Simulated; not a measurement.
# Pt8Ho4, PBE: a self-consistent calculation at fixed positions

Program: an electronic-structure code (development build), plane waves with its own PAW datasets. The cell matches entry 1537883 of the Crystallography Open Database, at 0.988 times its volume per atom.

## Input

Lengths are in Å, energies in eV and positions fractional. Keys for the starting density, mixing and convergence are left out.

```yaml
crystal:
  lattice:
    - [0.0, 7.55624196, 7.55624196]
    - [3.77812098, 0.0, 3.77812098]
    - [3.77812098, 3.77812098, 0.0]
  atoms:
    - { symbol: Pt, position: [0.3125, 0.625, 0.625] }
    - { symbol: Pt, position: [0.8125, 0.625, 0.625] }
    - { symbol: Pt, position: [0.0625, 0.625, 0.625] }
    - { symbol: Pt, position: [0.5625, 0.625, 0.625] }
    - { symbol: Pt, position: [0.3125, 0.625, 0.125] }
    - { symbol: Pt, position: [0.8125, 0.625, 0.125] }
    - { symbol: Pt, position: [0.3125, 0.125, 0.625] }
    - { symbol: Pt, position: [0.8125, 0.125, 0.625] }
    - { symbol: Ho, position: [0.0, 0.0, 0.0], spin: 4.0 }
    - { symbol: Ho, position: [0.5, 0.0, 0.0], spin: -4.0 }
    - { symbol: Ho, position: [0.125, 0.25, 0.25], spin: 4.0 }
    - { symbol: Ho, position: [0.625, 0.25, 0.25], spin: -4.0 }
kpoints:
  mp_grid: { grid: [2, 4, 4], shift: [0.5, 0.0, 0.0] }
magnetization:
  spin_polarized: true
scf:
  occupations: { method: fermi_dirac }
hamiltonian:
  pseudopotentials: { kind: paw }
  xc: pbe
basis:
  ecutwfc: 420
```

## Result

- Free energy: -145473.9172 eV per cell, -12122.8264 eV per atom (its zero depends on the PAW datasets)
- Energy extrapolated to zero smearing: -145473.6481 eV per cell
- Valence electrons: 228
- k-points at the start of the run: 16 (the crystal's symmetry wasn't imposed)
- Spin: collinear

Electrons near each atom are the smooth valence density's integral over a sphere (radii in Å: Pt 1.40, Ho 1.40). The spheres may overlap, only waves up to 11 Å⁻¹ are summed, and the values aren't ionic charges. The spin moments are the program's own, from other spheres that don't overlap.

| Atom | Electrons | Spin moment, μB |
|---|---|---|
| Pt 1 | 17.23 | 0.00 |
| Pt 2 | 17.22 | 0.00 |
| Pt 3 | 17.22 | 0.00 |
| Pt 4 | 17.22 | 0.00 |
| Pt 5 | 17.23 | 0.00 |
| Pt 6 | 17.23 | 0.00 |
| Pt 7 | 17.22 | 0.00 |
| Pt 8 | 17.22 | 0.00 |
| Ho 9 | 18.95 | 3.59 |
| Ho 10 | 18.95 | -3.59 |
| Ho 11 | 18.95 | 3.59 |
| Ho 12 | 18.95 | -3.59 |

Long-wave Fourier components of the smooth valence density, as its integral over the cell times exp(-iG·r), in electrons:

| h k l | d, Å | Re | Im |
|---|---|---|---|
| 0 0 1 | 4.363 | -6.61 | 6.61 |
| 0 1 0 | 4.363 | -6.61 | 6.61 |
| 2 0 0 | 4.363 | -6.61 | 6.61 |
| 2 1 1 | 4.363 | -6.61 | -6.61 |
| 0 1 -1 | 2.671 | 49.3 | 0.00 |
| 2 0 -1 | 2.671 | 49.3 | 0.00 |
| 2 1 2 | 2.671 | 49.3 | 0.00 |
| 2 -1 0 | 2.671 | 49.4 | 0.00 |
| 2 2 1 | 2.671 | 49.3 | 0.00 |
| 4 1 1 | 2.671 | 49.4 | 0.00 |
| 0 1 2 | 2.278 | 43.8 | 43.8 |
| 0 2 1 | 2.278 | 43.8 | 43.8 |
| 2 0 2 | 2.278 | 43.8 | 43.8 |
| 2 -1 1 | 2.278 | 43.8 | -43.8 |

This state isn't known to be the ground state. An open f shell has many self-consistent states, and a run often ends in a higher one.
